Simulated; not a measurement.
# I4Na8O2Hg4Br4S4, a composed functional: a self-consistent calculation at fixed positions

Program: an electronic-structure code (development build), plane waves with its own PAW datasets. The cell is a stack of two films. It was generated, and needn't be a real material.

## Input

Lengths are in Å, energies in eV and positions fractional. Keys for the starting density, mixing and convergence are left out.

```yaml
crystal:
  lattice:
    - [4.472012, 0.029775, 0.014425]
    - [-1.112072, 8.542579, -0.113208]
    - [0.071101, -0.282828, 22.366775]
  atoms:
    - { symbol: I, position: [0.225438, 0.251327, 0.126498] }
    - { symbol: I, position: [0.308669, 0.409338, 0.336122] }
    - { symbol: I, position: [0.970491, 0.717947, 0.188308] }
    - { symbol: I, position: [0.043079, 0.876187, 0.395883] }
    - { symbol: Na, position: [0.418478, 0.616331, 0.084243] }
    - { symbol: Na, position: [0.49199, 0.771318, 0.294718] }
    - { symbol: Na, position: [0.685609, 0.189786, 0.020686] }
    - { symbol: Na, position: [0.779902, 0.349191, 0.229356] }
    - { symbol: Na, position: [0.050453, 0.904065, 0.053519] }
    - { symbol: Na, position: [0.131869, 0.063937, 0.260083] }
    - { symbol: Na, position: [0.600517, 0.983937, 0.157734] }
    - { symbol: Na, position: [0.673718, 0.139861, 0.365309] }
    - { symbol: O, position: [0.553155, 0.909958, 0.054147] }
    - { symbol: O, position: [0.644787, 0.063694, 0.261756] }
    - { symbol: Hg, position: [0.83742, 0.409349, 0.581175] }
    - { symbol: Hg, position: [0.84359, 0.399335, 0.858718] }
    - { symbol: Hg, position: [0.339088, 0.005687, 0.553969] }
    - { symbol: Hg, position: [0.346291, 0.991162, 0.827715] }
    - { symbol: Br, position: [0.847319, 0.241866, 0.494107] }
    - { symbol: Br, position: [0.857591, 0.231881, 0.768921] }
    - { symbol: Br, position: [0.345194, 0.177502, 0.640229] }
    - { symbol: Br, position: [0.347419, 0.165237, 0.916665] }
    - { symbol: S, position: [0.841745, 0.564021, 0.661384] }
    - { symbol: S, position: [0.838834, 0.552275, 0.939794] }
    - { symbol: S, position: [0.339864, 0.847638, 0.469713] }
    - { symbol: S, position: [0.353547, 0.831884, 0.745409] }
kpoints:
  mp_grid: { grid: [4, 2, 1], shift: [0.5, 0.5, 0.0] }
magnetization:
  spin_polarized: false
scf:
  occupations: { method: methfessel_paxton, width: 0.0465 }
  lower_state_search: "off"
hamiltonian:
  pseudopotentials: { kind: paw }
  xc:
    exchange: { pbe: { weight: 1.0, kappa: 1.085, mu: 0.1078 } }
    correlation: pbe
basis:
  ecutwfc: 420
```

## Result

- Free energy: -111443.2612 eV per cell, -4286.2793 eV per atom (its zero depends on the PAW datasets)
- Energy extrapolated to zero smearing: -111443.2597 eV per cell
- Valence electrons: 284
- k-points at the start of the run: 4
- Spin: not polarised

Electrons near each atom are the smooth valence density's integral over a sphere (radii in Å: I 1.40, Na 1.40, O 0.95, Hg 1.40, Br 1.40, S 1.32). The spheres may overlap, only waves up to 11 Å⁻¹ are summed, and the values aren't ionic charges.

| Atom | Electrons |
|---|---|
| I 1 | 15.14 |
| I 2 | 15.12 |
| I 3 | 15.14 |
| I 4 | 15.29 |
| Na 5 | 8.15 |
| Na 6 | 8.20 |
| Na 7 | 8.20 |
| Na 8 | 8.20 |
| Na 9 | 8.40 |
| Na 10 | 8.45 |
| Na 11 | 8.34 |
| Na 12 | 8.27 |
| O 13 | 5.47 |
| O 14 | 5.51 |
| Hg 15 | 18.77 |
| Hg 16 | 18.72 |
| Hg 17 | 18.66 |
| Hg 18 | 18.65 |
| Br 19 | 6.16 |
| Br 20 | 6.06 |
| Br 21 | 6.06 |
| Br 22 | 6.13 |
| S 23 | 5.17 |
| S 24 | 5.24 |
| S 25 | 5.57 |
| S 26 | 5.08 |

Long-wave Fourier components of the smooth valence density, as its integral over the cell times exp(-iG·r), in electrons:

| h k l | d, Å | Re | Im |
|---|---|---|---|
| 0 0 1 | 22.361 | 1.18 | -32.6 |
| 0 0 2 | 11.181 | -12.5 | -3.34 |
| 0 1 0 | 8.548 | 35.8 | -33.0 |
| 0 1 -1 | 8.053 | -21.4 | 11.2 |
| 0 1 1 | 7.917 | 13.4 | -10.0 |
| 0 0 3 | 7.454 | -28.3 | 18.3 |
| 0 1 -2 | 6.876 | 2.13 | -6.73 |
| 0 1 2 | 6.708 | 8.35 | 1.19 |
| 0 1 -3 | 5.690 | -40.8 | 27.0 |
| 0 0 4 | 5.590 | -36.4 | -54.0 |
| 0 1 3 | 5.548 | 10.3 | -19.9 |
| 0 1 -4 | 4.734 | 46.0 | 29.2 |
| 0 1 4 | 4.625 | 1.54 | 0.97 |
| 0 0 5 | 4.472 | 17.2 | 0.45 |

This state isn't known to be the ground state.
